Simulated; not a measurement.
# Ru6Mo2, HSE06: a self-consistent calculation at fixed positions

Program: an electronic-structure code (development build), plane waves with its own PAW datasets. The cell is a known structure type with other elements put in, at an estimated volume. It was generated, and needn't be a real material.

## Input

Lengths are in Å, energies in eV and positions fractional. Keys for the starting density, mixing and convergence are left out.

```yaml
crystal:
  lattice:
    - [2.708147, 4.690647, 0.0]
    - [-2.708147, 4.690647, 0.0]
    - [0.0, 0.0, 4.328495]
  atoms:
    - { symbol: Ru, position: [0.833, 0.833, 0.25] }
    - { symbol: Ru, position: [0.167, 0.666, 0.75] }
    - { symbol: Ru, position: [0.334, 0.833, 0.25] }
    - { symbol: Ru, position: [0.167, 0.167, 0.75] }
    - { symbol: Ru, position: [0.833, 0.334, 0.25] }
    - { symbol: Ru, position: [0.666, 0.167, 0.75] }
    - { symbol: Mo, position: [0.3333, 0.3334, 0.25] }
    - { symbol: Mo, position: [0.6666, 0.6667, 0.75] }
kpoints:
  mp_grid: { grid: [2, 2, 3], shift: [0, 0, 0] }
magnetization:
  spin_polarized: false
scf:
  occupations: { method: gaussian, width: 0.2563 }
hamiltonian:
  pseudopotentials: { kind: paw }
  xc: hse06
basis:
  ecutwfc: 420
```

## Result

The hybrid ran on the mesh above. Its free energy and density were then corrected to a 4×4×4 mesh, by adding the change that a PBE run showed between the two meshes.

- Free energy: -45198.4270 eV per cell, -5649.8034 eV per atom (its zero depends on the PAW datasets)
- Valence electrons: 124
- k-points at the start of the run: 6
- Spin: not polarised

Electrons near each atom are the smooth valence density's integral over a sphere (radii in Å: Ru 1.40, Mo 1.40). The spheres may overlap, only waves up to 11 Å⁻¹ are summed, and the values aren't ionic charges.

| Atom | Electrons |
|---|---|
| Ru 1 | 15.51 |
| Ru 2 | 15.51 |
| Ru 3 | 15.51 |
| Ru 4 | 15.51 |
| Ru 5 | 15.51 |
| Ru 6 | 15.51 |
| Mo 7 | 12.91 |
| Mo 8 | 12.91 |

Long-wave Fourier components of the smooth valence density, as its integral over the cell times exp(-iG·r), in electrons:

| h k l | d, Å | Re | Im |
|---|---|---|---|
| 0 1 0 | 4.691 | 1.90 | 0.00 |
| 1 0 0 | 4.691 | 1.90 | 0.00 |
| 1 1 0 | 4.691 | 1.91 | 0.00 |
| 0 1 1 | 3.181 | 3.61 | 0.00 |
| 0 1 -1 | 3.181 | -3.61 | 0.00 |
| 1 0 1 | 3.181 | 3.61 | 0.00 |
| 1 0 -1 | 3.181 | -3.61 | 0.00 |
| 1 1 1 | 3.181 | -3.60 | 0.00 |
| 1 1 -1 | 3.181 | 3.60 | 0.00 |
| 1 -1 0 | 2.708 | -3.81 | 0.01 |
| 2 1 0 | 2.708 | -3.81 | 0.00 |
| 1 2 0 | 2.708 | -3.81 | 0.00 |
| 0 2 0 | 2.345 | -27.4 | 0.00 |
| 2 0 0 | 2.345 | -27.4 | 0.00 |

This state isn't known to be the ground state.
